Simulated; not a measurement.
# Hg2Cl4, a composed functional: a self-consistent calculation at fixed positions

Program: an electronic-structure code (development build), plane waves with its own PAW datasets. The cell is a known structure type with other elements put in, at an estimated volume. It was generated, and needn't be a real material.

## Input

Lengths are in Å, energies in eV and positions fractional. Keys for the starting density, mixing and convergence are left out.

```yaml
crystal:
  lattice:
    - [2.267295, 3.32569, 0.0]
    - [2.267295, -3.32569, 0.0]
    - [0.0, 0.0, -12.089005]
  atoms:
    - { symbol: Hg, position: [0.334, 0.666, 0.0] }
    - { symbol: Hg, position: [0.666, 0.334, 0.5] }
    - { symbol: Cl, position: [0.056, 0.944, 0.868] }
    - { symbol: Cl, position: [0.944, 0.056, 0.368] }
    - { symbol: Cl, position: [0.389, 0.611, 0.632] }
    - { symbol: Cl, position: [0.611, 0.389, 0.132] }
kpoints:
  mp_grid: { grid: [5, 5, 2], shift: [0.0, 0.0, 0.5] }
magnetization:
  spin_polarized: false
scf:
  occupations: { method: cold, width: 0.1726 }
  lower_state_search: "off"
hamiltonian:
  pseudopotentials: { kind: paw }
  xc: { exchange: r2scan, correlation: pbe }
basis:
  ecutwfc: 500
```

## Result

- Free energy: -31991.1952 eV per cell, -5331.8659 eV per atom (its zero depends on the PAW datasets)
- Energy extrapolated to zero smearing: -31991.1952 eV per cell
- Valence electrons: 68
- k-points at the start of the run: 9
- Spin: not polarised

Electrons near each atom are the smooth valence density's integral over a sphere (radii in Å: Hg 1.40, Cl 1.28). The spheres may overlap, only waves up to 11 Å⁻¹ are summed, and the values aren't ionic charges.

| Atom | Electrons |
|---|---|
| Hg 1 | 18.39 |
| Hg 2 | 18.39 |
| Cl 3 | 6.18 |
| Cl 4 | 6.18 |
| Cl 5 | 6.18 |
| Cl 6 | 6.18 |

Long-wave Fourier components of the smooth valence density, as the integral over the cell of the density times exp(-iG·r), in electrons:

| h k l | d, Å | Re | Im |
|---|---|---|---|
| 0 0 2 | 6.045 | 32.7 | 0.00 |
| 0 1 0 | 3.747 | -13.1 | 0.00 |
| 1 0 0 | 3.747 | -13.1 | 0.00 |
| 0 1 1 | 3.579 | -6.26 | 22.6 |
| 0 1 -1 | 3.579 | 6.26 | 22.6 |
| 1 0 1 | 3.579 | 6.26 | -22.6 |
| 1 0 -1 | 3.579 | -6.26 | -22.6 |
| 1 -1 0 | 3.326 | -5.70 | 0.00 |
| 1 -1 1 | 3.207 | -1.83 | 14.3 |
| 1 -1 -1 | 3.207 | 1.83 | 14.3 |
| 0 1 2 | 3.185 | -13.2 | 12.8 |
| 0 1 -2 | 3.185 | -13.2 | -12.8 |
| 1 0 2 | 3.185 | -13.2 | 12.8 |
| 1 0 -2 | 3.185 | -13.2 | -12.8 |

This state isn't known to be the ground state.
